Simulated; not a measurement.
# Cu2SnCoSe4, a composed functional +U: a self-consistent calculation at fixed positions

Program: an electronic-structure code (development build), plane waves with its own PAW datasets. The cell is a known structure type with other elements put in, at an estimated volume. It was generated, and needn't be a real material.

## Input

Lengths are in Å, energies in eV and positions fractional. Keys for the starting density, mixing and convergence are left out.

```yaml
crystal:
  lattice:
    - [0.0, 5.676953, 0.0]
    - [5.676953, 0.0, 0.0]
    - [2.838477, 2.838477, -5.588325]
  atoms:
    - { symbol: Cu, position: [0.25, 0.75, 0.5] }
    - { symbol: Cu, position: [0.75, 0.25, 0.5] }
    - { symbol: Sn, position: [0.5, 0.5, 0.0] }
    - { symbol: Co, position: [0.0, 0.0, 0.0] }
    - { symbol: Se, position: [0.3794, 0.3794, 0.7526] }
    - { symbol: Se, position: [0.6206, 0.132, 0.2474] }
    - { symbol: Se, position: [0.868, 0.868, 0.7526] }
    - { symbol: Se, position: [0.132, 0.6206, 0.2474] }
kpoints:
  mp_grid: { grid: [4, 4, 3], shift: [0.5, 0.5, 0.0] }
magnetization:
  spin_polarized: false
scf:
  occupations: { method: fermi_dirac }
  lower_state_search: "off"
hamiltonian:
  pseudopotentials: { kind: paw }
  xc: { exchange: r2scan, correlation: pbe }
  hubbard:
    projectors: all-electron-ortho-atomic
    sites:
      - { species: Co, l: d, u_eff: 6.18 }
      - { species: Cu, l: d, u_eff: 5.32 }
basis:
  ecutwfc: 500
```

## Result

- Free energy: -46337.9866 eV per cell, -5792.2483 eV per atom (its zero depends on the PAW datasets)
- Energy extrapolated to zero smearing: -46337.9195 eV per cell
- Valence electrons: 133
- k-points at the start of the run: 16
- Spin: not polarised

Electrons near each atom are the smooth valence density's integral over a sphere (radii in Å: Cu 1.40, Sn 1.40, Co 1.39, Se 1.40). The spheres may overlap, only waves up to 11 Å⁻¹ are summed, and the values aren't ionic charges.

| Atom | Electrons |
|---|---|
| Cu 1 | 18.49 |
| Cu 2 | 18.49 |
| Sn 3 | 12.51 |
| Co 4 | 16.29 |
| Se 5 | 15.22 |
| Se 6 | 15.22 |
| Se 7 | 15.22 |
| Se 8 | 15.22 |

Eigenvalues of the Hubbard occupation matrices (for one spin):

- Cu 1 3d: 0.98 0.98 0.99 0.99 0.99
- Cu 2 3d: 0.98 0.98 0.99 0.99 0.99
- Co 4 3d: 0.08 0.93 0.93 0.97 0.99

Long-wave Fourier components of the smooth valence density, as its integral over the cell times exp(-iG·r), in electrons:

| h k l | d, Å | Re | Im |
|---|---|---|---|
| 0 0 1 | 5.588 | -7.08 | 0.00 |
| 0 1 0 | 5.061 | 2.61 | 0.00 |
| 0 1 1 | 5.061 | 2.61 | 0.00 |
| 1 0 0 | 5.061 | 2.61 | 0.00 |
| 1 0 1 | 5.061 | 2.61 | 0.00 |
| 1 1 1 | 4.014 | -8.40 | 0.00 |
| 1 -1 0 | 4.014 | -8.40 | 0.00 |
| 1 1 0 | 3.260 | 52.0 | 45.8 |
| 1 1 2 | 3.260 | 52.0 | -45.8 |
| 1 -1 -1 | 3.260 | 52.0 | -45.8 |
| 1 -1 1 | 3.260 | 52.0 | 45.8 |
| 0 1 2 | 3.115 | 5.60 | 0.00 |
| 0 1 -1 | 3.115 | 5.61 | 0.00 |
| 1 0 2 | 3.115 | 5.60 | 0.00 |

A later search on this cell and these settings reached a state 7.8 meV per atom lower, so the state above isn't the ground state.
